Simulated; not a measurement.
# Nd2V2, PBE: a self-consistent calculation at fixed positions

Program: an electronic-structure code (development build), plane waves with its own PAW datasets. The cell is a known structure type with other elements put in, at an estimated volume. It was generated, and needn't be a real material.

## Input

Lengths are in Å, energies in eV and positions fractional. Keys for the starting density, mixing and convergence are left out.

```yaml
crystal:
  lattice:
    - [4.34095326, 0.0, 0.0]
    - [2.17047612, -5.49593074, 0.0]
    - [0.0, 0.0, -4.09331821]
  atoms:
    - { symbol: Nd, position: [0.1421, 0.7158, 0.75], spin: 3.0 }
    - { symbol: Nd, position: [0.8579, 0.2842, 0.25], spin: 3.0 }
    - { symbol: V, position: [0.4237, 0.1526, 0.75], spin: 2.0 }
    - { symbol: V, position: [0.5763, 0.8474, 0.25], spin: 2.0 }
kpoints:
  mp_grid: { grid: [5, 4, 5], shift: [0.0, 0.5, 0.0] }
magnetization:
  spin_polarized: true
scf:
  occupations: { method: methfessel_paxton, width: 0.1474 }
hamiltonian:
  pseudopotentials: { kind: paw }
  xc: pbe
basis:
  ecutwfc: 420
```

## Result

- Free energy: -20484.2922 eV per cell, -5121.0730 eV per atom (its zero depends on the PAW datasets)
- Energy extrapolated to zero smearing: -20484.2959 eV per cell
- Valence electrons: 54
- k-points at the start of the run: 50 (the crystal's symmetry wasn't imposed)
- Spin: collinear
- Total spin moment of the cell: about 0.0 μB

Electrons near each atom are the smooth valence density's integral over a sphere (radii in Å: Nd 1.40, V 1.40). The spheres may overlap, only waves up to 11 Å⁻¹ are summed, and the values aren't ionic charges. The spin moments are the program's own, from other spheres that don't overlap.

| Atom | Electrons | Spin moment, μB |
|---|---|---|
| Nd 1 | 11.64 | -3.28 |
| Nd 2 | 11.64 | 3.28 |
| V 3 | 12.09 | 1.79 |
| V 4 | 12.09 | -1.79 |

Long-wave Fourier components of the smooth valence density, as its integral over the cell times exp(-iG·r), in electrons:

| h k l | d, Å | Re | Im |
|---|---|---|---|
| 0 1 0 | 5.496 | 8.37 | 0.00 |
| 1 0 0 | 4.037 | -6.55 | 0.00 |
| 1 1 0 | 4.037 | -6.55 | 0.00 |
| 0 1 1 | 3.283 | 0.19 | 0.00 |
| 0 1 -1 | 3.283 | -0.19 | 0.00 |
| 1 0 1 | 2.874 | 17.0 | 0.00 |
| 1 0 -1 | 2.874 | -17.0 | 0.00 |
| 1 1 1 | 2.874 | -17.0 | 0.00 |
| 1 1 -1 | 2.874 | 17.0 | 0.00 |
| 1 -1 0 | 2.800 | -12.9 | 0.00 |
| 1 2 0 | 2.800 | -12.9 | 0.00 |
| 0 2 0 | 2.748 | -15.7 | 0.00 |
| 1 -1 1 | 2.311 | 17.1 | 0.00 |
| 1 -1 -1 | 2.311 | -17.1 | 0.00 |

This state isn't known to be the ground state. An open f shell has many self-consistent states, and a run often ends in a higher one.
